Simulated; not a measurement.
# MgCuF5, PBE with spin-orbit coupling: a self-consistent calculation at fixed positions

Program: an electronic-structure code (development build), plane waves with its own PAW datasets. The cell is a known structure type with other elements put in, at an estimated volume. It was generated, and needn't be a real material.

## Input

Lengths are in Å, energies in eV and positions fractional. Keys for the starting density, mixing and convergence are left out.

```yaml
crystal:
  lattice:
    - [0.0, 0.0, 3.50949428]
    - [3.59963361, -3.03254717, 1.75474664]
    - [3.59963361, 3.03254717, -1.75474664]
  atoms:
    - { symbol: Mg, position: [0.0, 0.0, 0.0] }
    - { symbol: Cu, position: [0.0, 0.5, 0.5], spin: 1, spin_axis: [0.7166, 0.6037, -0.34933] }
    - { symbol: F, position: [0.0, 0.74, 0.74] }
    - { symbol: F, position: [0.0, 0.26, 0.26] }
    - { symbol: F, position: [0.5, 0.5, 0.5] }
    - { symbol: F, position: [0.71, 0.79, 0.21] }
    - { symbol: F, position: [0.29, 0.21, 0.79] }
kpoints:
  mp_grid: { grid: [6, 4, 4], shift: [0.0, 0.5, 0.5] }
magnetization:
  noncollinear: true
  spin_orbit: true
scf:
  occupations: { method: fermi_dirac }
hamiltonian:
  pseudopotentials: { kind: paw_fr }
  xc: pbe
basis:
  ecutwfc: 420
```

## Result

- Free energy: -12591.4145 eV per cell, -1798.7735 eV per atom (its zero depends on the PAW datasets)
- Energy extrapolated to zero smearing: -12591.4042 eV per cell
- Valence electrons: 64
- k-points at the start of the run: 48
- Spin: spinor wavefunctions
- Total spin moment of the cell: about (0.7, 0.7, -0.1) μB

Electrons near each atom are the smooth valence density's integral over a sphere (radii in Å: Mg 1.40, Cu 1.40, F 0.96). The spheres may overlap, only waves up to 11 Å⁻¹ are summed, and the values aren't ionic charges. The spin moments are the program's own, under a smooth weight round each atom that overlaps its neighbours', so an atom can show some of a neighbour's spin and they needn't add up to the total.

| Atom | Electrons | Spin moment (x, y, z), μB |
|---|---|---|
| Mg 1 | 9.60 | 0.02, 0.02, 0.00 |
| Cu 2 | 21.77 | 0.49, 0.43, -0.05 |
| F 3 | 6.82 | 0.11, 0.09, -0.01 |
| F 4 | 6.82 | 0.11, 0.09, -0.01 |
| F 5 | 6.82 | 0.05, 0.05, -0.01 |
| F 6 | 6.79 | 0.11, 0.10, -0.01 |
| F 7 | 6.79 | 0.11, 0.10, -0.01 |

Long-wave Fourier components of the smooth valence density, as its integral over the cell times exp(-iG·r), in electrons:

| h k l | d, Å | Re | Im |
|---|---|---|---|
| 0 0 1 | 4.638 | -12.2 | 0.00 |
| 0 1 0 | 4.638 | -12.2 | 0.00 |
| 0 1 1 | 3.600 | 28.6 | 0.00 |
| 1 0 -1 | 3.155 | -13.7 | 0.00 |
| 1 1 0 | 3.155 | -13.7 | 0.00 |
| 1 0 0 | 3.038 | 24.2 | 0.00 |
| 1 1 -1 | 3.038 | 24.2 | 0.00 |
| 0 1 -1 | 3.033 | 28.3 | 0.00 |
| 1 1 1 | 2.321 | 2.69 | 0.00 |
| 1 -1 -1 | 2.321 | 2.69 | 0.00 |
| 1 0 -2 | 2.321 | 2.69 | 0.00 |
| 1 2 0 | 2.321 | 2.69 | 0.00 |
| 0 0 2 | 2.319 | 6.10 | 0.00 |
| 0 2 0 | 2.319 | 6.10 | 0.00 |

This state isn't known to be the ground state.
